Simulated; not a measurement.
# Ge6Na6Mg, r2SCAN: a self-consistent calculation at fixed positions

Program: an electronic-structure code (development build), plane waves with its own PAW datasets. The cell is a known structure type with other elements put in, then strained and with its atoms displaced. It was generated, and needn't be a real material.

## Input

Lengths are in Å, energies in eV and positions fractional. Keys for the starting density, mixing and convergence are left out.

```yaml
crystal:
  lattice:
    - [5.788385, -0.01092, 0.0319]
    - [-2.90365, 4.960797, -0.013944]
    - [0.048719, 0.003537, 8.802087]
  atoms:
    - { symbol: Ge, position: [0.347961, 0.659419, 0.009087] }
    - { symbol: Ge, position: [0.644528, 0.322892, 0.989997] }
    - { symbol: Na, position: [0.979879, 0.498814, 0.251512] }
    - { symbol: Na, position: [0.51803, 0.040407, 0.247701] }
    - { symbol: Na, position: [0.495113, 0.485884, 0.259919] }
    - { symbol: Na, position: [0.496743, 0.032496, 0.756946] }
    - { symbol: Na, position: [0.057728, 0.554908, 0.767462] }
    - { symbol: Na, position: [0.491585, 0.490044, 0.768673] }
    - { symbol: Ge, position: [0.02727, 0.993414, 0.387005] }
    - { symbol: Ge, position: [0.013381, 0.044972, 0.650586] }
    - { symbol: Mg, position: [0.943965, 0.020635, 0.001558] }
    - { symbol: Ge, position: [0.306669, 0.62099, 0.491378] }
    - { symbol: Ge, position: [0.675585, 0.331715, 0.492562] }
kpoints:
  mp_grid: { grid: [4, 4, 2], shift: [0.5, 0.0, 0.5] }
magnetization:
  spin_polarized: false
scf:
  occupations: { method: cold, width: 0.0546 }
  lower_state_search: "off"
hamiltonian:
  pseudopotentials: { kind: paw }
  xc: r2scan
basis:
  ecutwfc: 500
```

## Result

- Free energy: -36669.8504 eV per cell, -2820.7577 eV per atom (its zero depends on the PAW datasets)
- Energy extrapolated to zero smearing: -36669.8508 eV per cell
- Valence electrons: 148
- k-points at the start of the run: 16
- Spin: not polarised

Electrons near each atom are the smooth valence density's integral over a sphere (radii in Å: Ge 1.40, Na 1.40, Mg 1.40). The spheres may overlap, only waves up to 11 Å⁻¹ are summed, and the values aren't ionic charges.

| Atom | Electrons |
|---|---|
| Ge 1 | 12.87 |
| Ge 2 | 12.91 |
| Na 3 | 8.58 |
| Na 4 | 8.58 |
| Na 5 | 8.62 |
| Na 6 | 8.58 |
| Na 7 | 8.57 |
| Na 8 | 8.62 |
| Ge 9 | 12.78 |
| Ge 10 | 12.85 |
| Mg 11 | 8.68 |
| Ge 12 | 12.73 |
| Ge 13 | 12.75 |

Long-wave Fourier components of the smooth valence density, as its integral over the cell times exp(-iG·r), in electrons:

| h k l | d, Å | Re | Im |
|---|---|---|---|
| 0 0 1 | 8.802 | -6.58 | 0.67 |
| 1 -1 0 | 5.006 | -5.63 | 0.98 |
| 1 0 0 | 4.990 | -8.53 | -2.71 |
| 0 1 0 | 4.955 | -10.2 | -8.96 |
| 0 0 2 | 4.401 | 7.19 | 7.71 |
| 1 -1 1 | 4.369 | -9.94 | 5.88 |
| 1 0 1 | 4.359 | -9.38 | 6.51 |
| 1 -1 -1 | 4.335 | -4.37 | 1.21 |
| 1 0 -1 | 4.322 | -15.5 | 2.93 |
| 0 1 1 | 4.320 | -4.22 | 4.83 |
| 0 1 -1 | 4.316 | -6.09 | -0.63 |
| 1 -1 2 | 3.320 | 6.86 | 6.87 |
| 1 0 2 | 3.317 | -1.09 | 1.19 |
| 0 1 2 | 3.292 | -4.30 | -4.59 |

This state isn't known to be the ground state.
